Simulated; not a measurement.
# NaLi5Sn4, PBE: a self-consistent calculation at fixed positions

Program: an electronic-structure code (development build), plane waves with its own PAW datasets. The cell is strained, with displaced atoms. It was generated, and needn't be a real material.

## Input

Lengths are in Å, energies in eV and positions fractional. Keys for the starting density, mixing and convergence are left out.

```yaml
crystal:
  lattice:
    - [4.720677, 0.035476, -0.026232]
    - [-2.329615, 4.026015, 0.022477]
    - [-2.408985, 1.354443, 10.684714]
  atoms:
    - { symbol: Na, position: [0.551889, 0.522309, 0.488691] }
    - { symbol: Li, position: [0.585043, 0.393286, 0.785789] }
    - { symbol: Li, position: [0.912226, 0.06365, 0.813454] }
    - { symbol: Sn, position: [0.74936, 0.214839, 0.296699] }
    - { symbol: Sn, position: [0.674503, 0.308066, 0.036981] }
    - { symbol: Li, position: [0.828817, 0.140732, 0.562712] }
    - { symbol: Sn, position: [0.193716, 0.763518, 0.662217] }
    - { symbol: Li, position: [0.059974, 0.929357, 0.163142] }
    - { symbol: Sn, position: [0.323849, 0.734445, 0.929158] }
    - { symbol: Li, position: [0.104487, 0.819064, 0.401464] }
kpoints:
  mp_grid: { grid: [5, 5, 2], shift: [0.5, 0.0, 0.0] }
magnetization:
  spin_polarized: false
scf:
  occupations: { method: fermi_dirac, width: 0.0371 }
  lower_state_search: "off"
hamiltonian:
  pseudopotentials: { kind: paw }
  xc: pbe
basis:
  ecutwfc: 420
```

## Result

- Free energy: -26608.2568 eV per cell, -2660.8257 eV per atom (its zero depends on the PAW datasets)
- Energy extrapolated to zero smearing: -26608.2507 eV per cell
- Valence electrons: 80
- k-points at the start of the run: 26
- Spin: not polarised

Electrons near each atom are the smooth valence density's integral over a sphere (radii in Å: Na 1.40, Li 1.40, Sn 1.40). The spheres may overlap, only waves up to 11 Å⁻¹ are summed, and the values aren't ionic charges.

| Atom | Electrons |
|---|---|
| Na 1 | 8.37 |
| Li 2 | 2.75 |
| Li 3 | 2.66 |
| Sn 4 | 12.28 |
| Sn 5 | 12.36 |
| Li 6 | 2.73 |
| Sn 7 | 12.34 |
| Li 8 | 2.57 |
| Sn 9 | 12.33 |
| Li 10 | 2.75 |

Long-wave Fourier components of the smooth valence density, as its integral over the cell times exp(-iG·r), in electrons:

| h k l | d, Å | Re | Im |
|---|---|---|---|
| 0 0 1 | 10.668 | 3.67 | 3.00 |
| 0 0 2 | 5.334 | 7.89 | 2.20 |
| 1 0 0 | 4.067 | -7.95 | 4.94 |
| 1 -1 -1 | 4.024 | -9.88 | 0.23 |
| 0 1 0 | 4.009 | -4.30 | 0.91 |
| 1 0 -1 | 3.982 | -23.9 | -0.35 |
| 0 1 1 | 3.925 | -18.2 | -5.62 |
| 1 -1 0 | 3.915 | -24.4 | -7.43 |
| 1 0 1 | 3.641 | 14.3 | 0.03 |
| 1 -1 -2 | 3.631 | 15.0 | -2.61 |
| 0 1 -1 | 3.602 | 19.6 | -1.77 |
| 0 0 3 | 3.556 | 13.8 | 5.92 |
| 1 0 -2 | 3.466 | -11.1 | 5.61 |
| 0 1 2 | 3.426 | -10.7 | 2.26 |

This state isn't known to be the ground state.
